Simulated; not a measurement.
# Ba2CaOsO6, a composed functional: a self-consistent calculation at fixed positions

Program: an electronic-structure code (development build), plane waves with its own PAW datasets. The cell is strained, with displaced atoms. It was generated, and needn't be a real material.

## Input

Lengths are in Å, energies in eV and positions fractional. Keys for the starting density, mixing and convergence are left out.

```yaml
crystal:
  lattice:
    - [-0.109848, 4.126789, 4.351696]
    - [4.174209, -0.084481, 4.326328]
    - [4.125405, 4.052618, -0.035677]
  atoms:
    - { symbol: Ba, position: [0.252153, 0.26692, 0.244501] }
    - { symbol: Ba, position: [0.762802, 0.724273, 0.768163] }
    - { symbol: Ca, position: [0.519049, 0.471076, 0.489334] }
    - { symbol: Os, position: [0.979386, 0.996189, 0.99402] }
    - { symbol: O, position: [0.754456, 0.206187, 0.253919] }
    - { symbol: O, position: [0.214741, 0.753324, 0.267494] }
    - { symbol: O, position: [0.231537, 0.772174, 0.747476] }
    - { symbol: O, position: [0.765183, 0.230822, 0.79731] }
    - { symbol: O, position: [0.227882, 0.261773, 0.75962] }
    - { symbol: O, position: [0.758151, 0.780891, 0.218646] }
kpoints:
  mp_grid: { grid: [2, 2, 2], shift: [0, 0, 0] }
magnetization:
  spin_polarized: false
scf:
  occupations: { method: fermi_dirac, width: 0.0385 }
hamiltonian:
  pseudopotentials: { kind: paw }
  xc:
    exchange: pbe
    correlation: pbe
    exx: { coeff: 0.353, omega: 0.285 }
basis:
  ecutwfc: 420
```

## Result

The hybrid ran on the mesh above. Its free energy and density were then corrected to a 4×4×4 mesh, by adding the change that a PBE run showed between the two meshes.

- Free energy: -28524.7718 eV per cell, -2852.4772 eV per atom (its zero depends on the PAW datasets)
- Valence electrons: 82
- k-points at the start of the run: 8
- Spin: not polarised

Electrons near each atom are the smooth valence density's integral over a sphere (radii in Å: Ba 1.40, Ca 1.40, Os 1.40, O 0.95). The spheres may overlap, only waves up to 11 Å⁻¹ are summed, and the values aren't ionic charges.

| Atom | Electrons |
|---|---|
| Ba 1 | 7.33 |
| Ba 2 | 7.33 |
| Ca 3 | 8.84 |
| Os 4 | 15.63 |
| O 5 | 5.76 |
| O 6 | 5.66 |
| O 7 | 5.68 |
| O 8 | 5.88 |
| O 9 | 5.65 |
| O 10 | 5.74 |

Long-wave Fourier components of the smooth valence density, as its integral over the cell times exp(-iG·r), in electrons:

| h k l | d, Å | Re | Im |
|---|---|---|---|
| 1 0 0 | 4.964 | 8.65 | 2.44 |
| 0 1 0 | 4.926 | 6.80 | -0.97 |
| 0 0 1 | 4.844 | 7.69 | -0.28 |
| 1 1 1 | 4.792 | 8.22 | 0.95 |
| 1 1 0 | 4.356 | 17.8 | 5.82 |
| 0 1 1 | 4.202 | 17.8 | -0.42 |
| 1 0 1 | 4.130 | 18.7 | 5.49 |
| 1 0 -1 | 3.046 | 12.1 | 1.87 |
| 1 -1 0 | 3.003 | 12.3 | 0.48 |
| 1 2 1 | 3.003 | 12.1 | 2.93 |
| 0 1 -1 | 3.001 | 12.5 | 1.18 |
| 2 1 1 | 2.993 | 12.1 | 3.50 |
| 1 1 2 | 2.891 | 11.7 | 4.36 |
| 2 1 0 | 2.623 | 1.97 | 2.82 |

This state isn't known to be the ground state.
